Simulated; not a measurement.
# VH2F3, PBE: a self-consistent calculation at fixed positions

Program: an electronic-structure code (development build), plane waves with its own PAW datasets. The system is an isolated atom, molecule or cluster in a periodic box.

## Input

Lengths are in Å, energies in eV and positions fractional. Keys for the starting density, mixing and convergence are left out.

```yaml
crystal:
  lattice:
    - [12.903564, 0.0, 0.0]
    - [0.0, 12.903564, 0.0]
    - [0.0, 0.0, 12.903564]
  atoms:
    - { symbol: V, position: [0.5, 0.5, 0.5] }
    - { symbol: H, position: [0.63641218, 0.5, 0.5] }
    - { symbol: H, position: [0.43179391, 0.618136413, 0.5] }
    - { symbol: F, position: [0.415575961, 0.353773276, 0.5] }
    - { symbol: F, position: [0.5, 0.5, 0.668848077] }
    - { symbol: F, position: [0.5, 0.5, 0.331151923] }
kpoints:
  mp_grid: { grid: [1, 1, 1], shift: [0.0, 0.0, 0.0] }
magnetization:
  spin_polarized: false
scf:
  occupations: { method: fermi_dirac }
  lower_state_search: "off"
hamiltonian:
  pseudopotentials: { kind: paw }
  xc: pbe
basis:
  ecutwfc: 420
```

## Result

- Free energy: -5364.8335 eV per cell, -894.1389 eV per atom (its zero depends on the PAW datasets)
- Energy extrapolated to zero smearing: -5364.8326 eV per cell
- Valence electrons: 36
- k-points at the start of the run: 1
- Spin: not polarised

Electrons near each atom are the smooth valence density's integral over a sphere (radii in Å: V 1.40, H 0.66, F 0.96). The spheres may overlap, only waves up to 11 Å⁻¹ are summed, and the values aren't ionic charges.

| Atom | Electrons |
|---|---|
| V 1 | 11.61 |
| H 2 | 0.58 |
| H 3 | 0.58 |
| F 4 | 6.50 |
| F 5 | 6.50 |
| F 6 | 6.50 |

Long-wave Fourier components of the smooth valence density, as its integral over the cell times exp(-iG·r), in electrons:

| h k l | d, Å | Re | Im |
|---|---|---|---|
| 0 0 1 | 12.904 | -27.9 | 0.00 |
| 0 1 0 | 12.904 | -32.2 | -5.01 |
| 1 0 0 | 12.904 | -33.9 | -3.28 |
| 0 1 1 | 9.124 | 24.3 | 4.94 |
| 0 1 -1 | 9.124 | 24.3 | 4.94 |
| 1 0 1 | 9.124 | 26.0 | 3.23 |
| 1 0 -1 | 9.124 | 26.0 | 3.23 |
| 1 1 0 | 9.124 | 28.0 | 5.95 |
| 1 -1 0 | 9.124 | 33.1 | -2.50 |
| 1 1 1 | 7.450 | -20.3 | -5.86 |
| 1 1 -1 | 7.450 | -20.3 | -5.86 |
| 1 -1 1 | 7.450 | -25.4 | 2.46 |
| 1 -1 -1 | 7.450 | -25.4 | 2.46 |
| 0 0 2 | 6.452 | 12.4 | 0.00 |

This state isn't known to be the ground state.
